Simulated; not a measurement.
# Ni6Nb2, a composed functional +U: a self-consistent calculation at fixed positions

Program: an electronic-structure code (development build), plane waves with its own PAW datasets. The cell matches entry 1537949 of the Crystallography Open Database, at 1.022 times its volume per atom.

## Input

Lengths are in Å, energies in eV and positions fractional. Keys for the starting density, mixing and convergence are left out.

```yaml
crystal:
  lattice:
    - [5.15408884, 0.0, 0.0]
    - [0.0, 4.29171588, 0.0]
    - [0.0, 0.0, 4.59898662]
  atoms:
    - { symbol: Ni, position: [0.25, 0.0, 0.833], spin: 2.0 }
    - { symbol: Ni, position: [0.75, 0.0, 0.833], spin: -2.0 }
    - { symbol: Ni, position: [0.75, 0.5, 0.167], spin: 2.0 }
    - { symbol: Ni, position: [0.25, 0.5, 0.167], spin: -2.0 }
    - { symbol: Nb, position: [0.0, 0.0, 0.33], spin: 1.0 }
    - { symbol: Nb, position: [0.5, 0.5, 0.67], spin: -1.0 }
    - { symbol: Ni, position: [0.0, 0.5, 0.67], spin: 2.0 }
    - { symbol: Ni, position: [0.5, 0.0, 0.33], spin: -2.0 }
kpoints:
  mp_grid: { grid: [4, 4, 4], shift: [0.0, 0.5, 0.0] }
magnetization:
  spin_polarized: true
scf:
  occupations: { method: gaussian, width: 0.2766 }
hamiltonian:
  pseudopotentials: { kind: paw }
  xc: { exchange: r2scan, correlation: pbesol }
  hubbard:
    projectors: all-electron-ortho-atomic
    sites: [{ species: Ni, l: d, u: 5.11, j: 0.56 }]
basis:
  ecutwfc: 500
```

## Result

- Free energy: -44229.2874 eV per cell, -5528.6609 eV per atom (its zero depends on the PAW datasets)
- Energy extrapolated to zero smearing: -44229.2259 eV per cell
- Valence electrons: 134
- k-points at the start of the run: 32 (the crystal's symmetry wasn't imposed)
- Spin: collinear
- Total spin moment of the cell: about 0.0 μB

Electrons near each atom are the smooth valence density's integral over a sphere (radii in Å: Ni 1.38, Nb 1.40). The spheres may overlap, only waves up to 11 Å⁻¹ are summed, and the values aren't ionic charges. The spin moments are the program's own, from other spheres that don't overlap.

| Atom | Electrons | Spin moment, μB |
|---|---|---|
| Ni 1 | 17.93 | 0.95 |
| Ni 2 | 17.91 | 0.89 |
| Ni 3 | 17.91 | -0.89 |
| Ni 4 | 17.93 | -0.95 |
| Nb 5 | 11.53 | -0.07 |
| Nb 6 | 11.53 | 0.07 |
| Ni 7 | 17.88 | 0.92 |
| Ni 8 | 17.88 | -0.92 |

Long-wave Fourier components of the smooth valence density, as its integral over the cell times exp(-iG·r), in electrons:

| h k l | d, Å | Re | Im |
|---|---|---|---|
| 1 0 0 | 5.154 | 0.00 | 0.04 |
| 0 0 1 | 4.599 | 6.97 | 0.00 |
| 1 0 1 | 3.432 | 0.00 | 11.8 |
| 1 0 -1 | 3.432 | 0.00 | -11.7 |
| 1 1 0 | 3.298 | -13.6 | 0.00 |
| 1 -1 0 | 3.298 | -13.6 | 0.00 |
| 0 1 1 | 3.138 | 0.00 | 11.4 |
| 0 1 -1 | 3.138 | 0.00 | -11.5 |
| 1 1 1 | 2.680 | 6.75 | 0.00 |
| 1 1 -1 | 2.680 | 6.74 | 0.00 |
| 1 -1 1 | 2.680 | 6.78 | 0.00 |
| 1 -1 -1 | 2.680 | 6.82 | 0.00 |
| 2 0 0 | 2.577 | -14.1 | 0.00 |
| 0 0 2 | 2.300 | -40.9 | 0.00 |

This state isn't known to be the ground state.
